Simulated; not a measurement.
# Al2In4H4, a composed functional: a self-consistent calculation at fixed positions

Program: an electronic-structure code (development build), plane waves with its own PAW datasets. The cell is a known structure type with other elements put in, at an estimated volume. It was generated, and needn't be a real material.

## Input

Lengths are in Å, energies in eV and positions fractional. Keys for the starting density, mixing and convergence are left out.

```yaml
crystal:
  lattice:
    - [0.0, 5.134453, 0.0]
    - [4.573734, -2.567226, 0.0]
    - [1.784208, 0.0, -6.787005]
  atoms:
    - { symbol: Al, position: [0.1636, 0.0, 0.25] }
    - { symbol: Al, position: [0.8364, 0.0, 0.75] }
    - { symbol: In, position: [0.268, 0.277, 0.5016] }
    - { symbol: In, position: [0.991, 0.723, 0.9984] }
    - { symbol: In, position: [0.732, 0.723, 0.4984] }
    - { symbol: In, position: [0.009, 0.277, 0.0016] }
    - { symbol: H, position: [0.48513, 0.71052, 0.14741] }
    - { symbol: H, position: [0.77461, 0.28948, 0.35259] }
    - { symbol: H, position: [0.51487, 0.28948, 0.85259] }
    - { symbol: H, position: [0.22539, 0.71052, 0.64741] }
kpoints:
  mp_grid: { grid: [4, 4, 3], shift: [0.0, 0.5, 0.5] }
magnetization:
  spin_polarized: false
scf:
  occupations: { method: fermi_dirac }
  lower_state_search: "off"
hamiltonian:
  pseudopotentials: { kind: paw }
  xc: { exchange: r2scan, correlation: pbe }
basis:
  ecutwfc: 500
```

## Result

- Free energy: -23577.8402 eV per cell, -2357.7840 eV per atom (its zero depends on the PAW datasets)
- Energy extrapolated to zero smearing: -23577.7889 eV per cell
- Valence electrons: 62
- k-points at the start of the run: 16
- Spin: not polarised

Electrons near each atom are the smooth valence density's integral over a sphere (radii in Å: Al 1.40, In 1.40, H 0.66). The spheres may overlap, only waves up to 11 Å⁻¹ are summed, and the values aren't ionic charges.

| Atom | Electrons |
|---|---|
| Al 1 | 2.46 |
| Al 2 | 2.46 |
| In 3 | 11.80 |
| In 4 | 11.80 |
| In 5 | 11.80 |
| In 6 | 11.80 |
| H 7 | 0.53 |
| H 8 | 0.53 |
| H 9 | 0.53 |
| H 10 | 0.53 |

Long-wave Fourier components of the smooth valence density, as its integral over the cell times exp(-iG·r), in electrons:

| h k l | d, Å | Re | Im |
|---|---|---|---|
| 1 -1 0 | 4.441 | 17.5 | 0.00 |
| 1 0 0 | 4.441 | 17.5 | 0.00 |
| 0 1 0 | 4.423 | -4.72 | 0.00 |
| 1 0 1 | 3.954 | 18.8 | 0.00 |
| 1 -1 -1 | 3.954 | -18.8 | 0.00 |
| 1 -1 1 | 3.516 | -18.1 | 0.00 |
| 1 0 -1 | 3.516 | 18.1 | 0.00 |
| 0 0 2 | 3.393 | 31.0 | 0.00 |
| 0 1 2 | 3.100 | -3.85 | 0.00 |
| 1 -1 -2 | 2.880 | 10.8 | 0.00 |
| 1 0 2 | 2.880 | 10.8 | 0.00 |
| 1 -2 -1 | 2.589 | -7.42 | 0.00 |
| 1 1 1 | 2.589 | 7.42 | 0.00 |
| 2 -1 0 | 2.567 | -1.63 | 0.00 |

This state isn't known to be the ground state.
